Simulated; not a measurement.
# As2Ge2Nb2, PBE: a self-consistent calculation at fixed positions

Program: an electronic-structure code (development build), plane waves with its own PAW datasets. The cell is a known structure type with other elements put in, then strained and with its atoms displaced. It was generated, and needn't be a real material.

## Input

Lengths are in Å, energies in eV and positions fractional. Keys for the starting density, mixing and convergence are left out.

```yaml
crystal:
  lattice:
    - [3.568287, 0.032708, -0.02768]
    - [0.032708, 3.570365, -0.021031]
    - [-0.062636, -0.04759, 8.166259]
  atoms:
    - { symbol: As, position: [0.23346, 0.214449, 0.641124] }
    - { symbol: As, position: [0.768586, 0.807524, 0.417462] }
    - { symbol: Ge, position: [0.677545, 0.294387, 0.020583] }
    - { symbol: Ge, position: [0.139801, 0.780702, 0.989054] }
    - { symbol: Nb, position: [0.217927, 0.268589, 0.260022] }
    - { symbol: Nb, position: [0.798935, 0.810153, 0.728845] }
kpoints:
  mp_grid: { grid: [5, 5, 3], shift: [0.5, 0.5, 0.5] }
magnetization:
  spin_polarized: false
scf:
  occupations: { method: fermi_dirac }
  lower_state_search: "off"
hamiltonian:
  pseudopotentials: { kind: paw }
  xc: pbe
basis:
  ecutwfc: 420
```

## Result

- Free energy: -27407.2244 eV per cell, -4567.8707 eV per atom (its zero depends on the PAW datasets)
- Energy extrapolated to zero smearing: -27407.1909 eV per cell
- Valence electrons: 84
- k-points at the start of the run: 38
- Spin: not polarised

Electrons near each atom are the smooth valence density's integral over a sphere (radii in Å: As 1.40, Ge 1.40, Nb 1.40). The spheres may overlap, only waves up to 11 Å⁻¹ are summed, and the values aren't ionic charges.

| Atom | Electrons |
|---|---|
| As 1 | 14.44 |
| As 2 | 14.20 |
| Ge 3 | 13.32 |
| Ge 4 | 13.37 |
| Nb 5 | 11.27 |
| Nb 6 | 11.74 |

Long-wave Fourier components of the smooth valence density, as its integral over the cell times exp(-iG·r), in electrons:

| h k l | d, Å | Re | Im |
|---|---|---|---|
| 0 0 1 | 8.165 | 2.75 | 3.05 |
| 0 0 2 | 4.083 | 8.07 | -3.98 |
| 0 1 0 | 3.570 | 7.64 | -0.70 |
| 1 0 0 | 3.567 | 8.69 | 1.18 |
| 1 0 -1 | 3.288 | -0.94 | -3.84 |
| 0 1 -1 | 3.285 | -2.66 | -6.41 |
| 0 1 1 | 3.257 | -9.04 | 1.77 |
| 1 0 1 | 3.251 | 0.78 | 0.32 |
| 0 0 3 | 2.722 | 28.9 | -6.28 |
| 1 0 -2 | 2.707 | 11.1 | 6.31 |
| 0 1 -2 | 2.703 | 16.8 | 6.14 |
| 0 1 2 | 2.672 | -18.6 | 8.12 |
| 1 0 2 | 2.666 | -12.5 | 9.27 |
| 1 1 0 | 2.547 | -9.78 | 10.0 |

This state isn't known to be the ground state.
